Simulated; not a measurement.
# GaS12, a composed functional: a self-consistent calculation at fixed positions

Program: an electronic-structure code (development build), plane waves with its own PAW datasets. The cell is a known structure type with other elements put in, then strained and with its atoms displaced. It was generated, and needn't be a real material.

## Input

Lengths are in Å, energies in eV and positions fractional. Keys for the starting density, mixing and convergence are left out.

```yaml
crystal:
  lattice:
    - [0.024273, 5.267631, 5.248194]
    - [5.299866, 0.012645, 5.259822]
    - [5.306464, 5.285857, 0.006047]
  atoms:
    - { symbol: Ga, position: [0.000262, 0.04417, 0.000545] }
    - { symbol: S, position: [0.588874, 0.601871, 0.626218] }
    - { symbol: S, position: [0.187976, 0.613451, 0.594705] }
    - { symbol: S, position: [0.612615, 0.633189, 0.174384] }
    - { symbol: S, position: [0.648289, 0.126813, 0.610623] }
    - { symbol: S, position: [0.372208, 0.358908, 0.336737] }
    - { symbol: S, position: [0.879789, 0.374049, 0.341277] }
    - { symbol: S, position: [0.399477, 0.363087, 0.856018] }
    - { symbol: S, position: [0.326974, 0.913259, 0.390471] }
    - { symbol: S, position: [0.819457, 0.867009, 0.887664] }
    - { symbol: S, position: [0.388967, 0.900069, 0.852446] }
    - { symbol: S, position: [0.872945, 0.865352, 0.416666] }
    - { symbol: S, position: [0.911132, 0.373225, 0.859313] }
kpoints:
  mp_grid: { grid: [3, 3, 3], shift: [0.5, 0.5, 0.0] }
magnetization:
  spin_polarized: false
scf:
  occupations: { method: methfessel_paxton, width: 0.059 }
  lower_state_search: "off"
hamiltonian:
  pseudopotentials: { kind: paw }
  xc: { exchange: rpw86, correlation: vwn5 }
basis:
  ecutwfc: 420
```

## Result

- Free energy: -15038.7190 eV per cell, -1156.8245 eV per atom (its zero depends on the PAW datasets)
- Energy extrapolated to zero smearing: -15038.7188 eV per cell
- Valence electrons: 85
- k-points at the start of the run: 14
- Spin: not polarised

Electrons near each atom are the smooth valence density's integral over a sphere (radii in Å: Ga 1.40, S 1.32). The spheres may overlap, only waves up to 11 Å⁻¹ are summed, and the values aren't ionic charges.

| Atom | Electrons |
|---|---|
| Ga 1 | 12.23 |
| S 2 | 5.03 |
| S 3 | 5.01 |
| S 4 | 5.04 |
| S 5 | 5.06 |
| S 6 | 4.93 |
| S 7 | 5.06 |
| S 8 | 5.13 |
| S 9 | 5.02 |
| S 10 | 5.14 |
| S 11 | 5.15 |
| S 12 | 5.14 |
| S 13 | 5.40 |

Long-wave Fourier components of the smooth valence density, as its integral over the cell times exp(-iG·r), in electrons:

| h k l | d, Å | Re | Im |
|---|---|---|---|
| 1 1 1 | 6.103 | -0.27 | -9.22 |
| 0 0 1 | 6.093 | 2.38 | 5.74 |
| 0 1 0 | 6.083 | 5.22 | 1.15 |
| 1 0 0 | 6.065 | 2.69 | 4.99 |
| 0 1 1 | 5.291 | 10.4 | -3.13 |
| 1 0 1 | 5.270 | 10.9 | -0.18 |
| 1 1 0 | 5.251 | 10.4 | -3.41 |
| 1 1 2 | 3.745 | 11.1 | -2.75 |
| 1 2 1 | 3.733 | 8.98 | -9.87 |
| 1 -1 0 | 3.723 | 10.2 | 4.14 |
| 0 1 -1 | 3.722 | 9.60 | -5.01 |
| 1 0 -1 | 3.721 | 10.2 | 3.10 |
| 2 1 1 | 3.718 | 11.0 | -8.98 |
| 1 2 2 | 3.195 | 10.2 | -8.71 |

This state isn't known to be the ground state.
